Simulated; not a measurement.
# S2, a composed functional: a self-consistent calculation at fixed positions

Program: an electronic-structure code (development build), plane waves with its own PAW datasets. The system is an isolated atom, molecule or cluster in a periodic box.

## Input

Lengths are in Å, energies in eV and positions fractional. Keys for the starting density, mixing and convergence are left out.

```yaml
crystal:
  lattice:
    - [12.745599, 0.0, 0.0]
    - [0.0, 10.155356, 0.0]
    - [0.0, 0.0, 11.541155]
  atoms:
    - { symbol: S, position: [0.630533, 0.301792, 0.631629] }
    - { symbol: S, position: [0.539736, 0.428285, 0.571174] }
kpoints:
  mp_grid: { grid: [1, 1, 1], shift: [0.0, 0.0, 0.0] }
magnetization:
  spin_polarized: false
scf:
  occupations: { method: fermi_dirac }
  lower_state_search: "off"
hamiltonian:
  pseudopotentials: { kind: paw }
  xc: { exchange: rpbe, correlation: lda }
basis:
  ecutwfc: 420
```

## Result

- Free energy: -1844.0268 eV per cell, -922.0134 eV per atom (its zero depends on the PAW datasets)
- Energy extrapolated to zero smearing: -1843.8882 eV per cell
- Valence electrons: 12
- k-points at the start of the run: 1
- Spin: not polarised

Electrons near each atom are the smooth valence density's integral over a sphere (radii in Å: S 1.32). The spheres may overlap, only waves up to 11 Å⁻¹ are summed, and the values aren't ionic charges.

| Atom | Electrons |
|---|---|
| S 1 | 5.42 |
| S 2 | 5.42 |

Long-wave Fourier components of the smooth valence density, as its integral over the cell times exp(-iG·r), in electrons:

| h k l | d, Å | Re | Im |
|---|---|---|---|
| 1 0 0 | 12.746 | -9.43 | 5.59 |
| 0 0 1 | 11.541 | -8.91 | 6.59 |
| 0 1 0 | 10.155 | -6.78 | -7.68 |
| 1 0 1 | 8.555 | 3.72 | -8.83 |
| 1 0 -1 | 8.555 | 10.6 | 1.09 |
| 1 1 0 | 7.942 | 9.97 | 3.23 |
| 1 -1 0 | 7.942 | 1.54 | -8.08 |
| 0 1 1 | 7.624 | 9.99 | 2.14 |
| 0 1 -1 | 7.624 | 0.75 | 8.69 |
| 1 1 1 | 6.543 | -9.38 | 3.15 |
| 1 1 -1 | 6.543 | -5.52 | -7.72 |
| 1 -1 1 | 6.543 | 2.80 | 5.80 |
| 1 -1 -1 | 6.543 | -6.45 | 5.96 |
| 2 0 0 | 6.373 | 3.99 | -7.29 |

This state isn't known to be the ground state.
